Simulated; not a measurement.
# Sn4Sm4Ni4, r2SCAN: a self-consistent calculation at fixed positions

Program: an electronic-structure code (development build), plane waves with its own PAW datasets. The cell is a known structure type with other elements put in, at an estimated volume. It was generated, and needn't be a real material.

## Input

Lengths are in Å, energies in eV and positions fractional. Keys for the starting density, mixing and convergence are left out.

```yaml
crystal:
  lattice:
    - [7.130936, 0.0, 0.0]
    - [0.0, 4.497507, 0.0]
    - [0.0, 0.0, 7.7452]
  atoms:
    - { symbol: Sn, position: [0.301, 0.25, 0.41] }
    - { symbol: Sn, position: [0.199, 0.75, 0.91] }
    - { symbol: Sn, position: [0.801, 0.25, 0.09] }
    - { symbol: Sn, position: [0.699, 0.75, 0.59] }
    - { symbol: Sm, position: [0.0, 0.25, 0.7] }
    - { symbol: Sm, position: [0.5, 0.75, 0.2] }
    - { symbol: Sm, position: [0.5, 0.25, 0.8] }
    - { symbol: Sm, position: [0.0, 0.75, 0.3] }
    - { symbol: Ni, position: [0.199, 0.25, 0.09] }
    - { symbol: Ni, position: [0.301, 0.75, 0.59] }
    - { symbol: Ni, position: [0.699, 0.25, 0.41] }
    - { symbol: Ni, position: [0.801, 0.75, 0.91] }
kpoints:
  mp_grid: { grid: [3, 4, 3], shift: [0.0, 0.0, 0.5] }
magnetization:
  spin_polarized: false
scf:
  occupations: { method: fermi_dirac, width: 0.0488 }
  lower_state_search: standard
hamiltonian:
  pseudopotentials: { kind: paw }
  xc: r2scan
basis:
  ecutwfc: 500
```

## Result

- Free energy: -80555.0685 eV per cell, -6712.9224 eV per atom (its zero depends on the PAW datasets)
- Energy extrapolated to zero smearing: -80554.9824 eV per cell
- Valence electrons: 192
- k-points at the start of the run: 19 (the crystal's symmetry wasn't imposed)
- Spin: not polarised

Electrons near each atom are the smooth valence density's integral over a sphere (radii in Å: Sn 1.40, Sm 1.40, Ni 1.38). The spheres may overlap, only waves up to 11 Å⁻¹ are summed, and the values aren't ionic charges.

| Atom | Electrons |
|---|---|
| Sn 1 | 12.51 |
| Sn 2 | 12.51 |
| Sn 3 | 12.51 |
| Sn 4 | 12.51 |
| Sm 5 | 13.76 |
| Sm 6 | 13.76 |
| Sm 7 | 13.76 |
| Sm 8 | 13.76 |
| Ni 9 | 17.63 |
| Ni 10 | 17.63 |
| Ni 11 | 17.63 |
| Ni 12 | 17.63 |

Long-wave Fourier components of the smooth valence density, as its integral over the cell times exp(-iG·r), in electrons:

| h k l | d, Å | Re | Im |
|---|---|---|---|
| 1 0 1 | 5.246 | 14.0 | 0.00 |
| 1 0 -1 | 5.246 | 14.0 | 0.00 |
| 0 1 1 | 3.889 | -13.1 | 0.00 |
| 0 1 -1 | 3.889 | 13.1 | 0.00 |
| 0 0 2 | 3.873 | 8.01 | 0.00 |
| 2 0 0 | 3.566 | -37.2 | 0.00 |
| 1 1 1 | 3.414 | -17.3 | 0.00 |
| 1 1 -1 | 3.414 | -17.3 | 0.00 |
| 1 -1 1 | 3.414 | 17.3 | 0.00 |
| 1 -1 -1 | 3.414 | 17.3 | 0.00 |
| 1 0 2 | 3.403 | -18.6 | 0.00 |
| 1 0 -2 | 3.403 | 18.6 | 0.00 |
| 2 0 1 | 3.239 | -6.91 | 0.00 |
| 2 0 -1 | 3.239 | 6.91 | 0.00 |

This state isn't known to be the ground state.
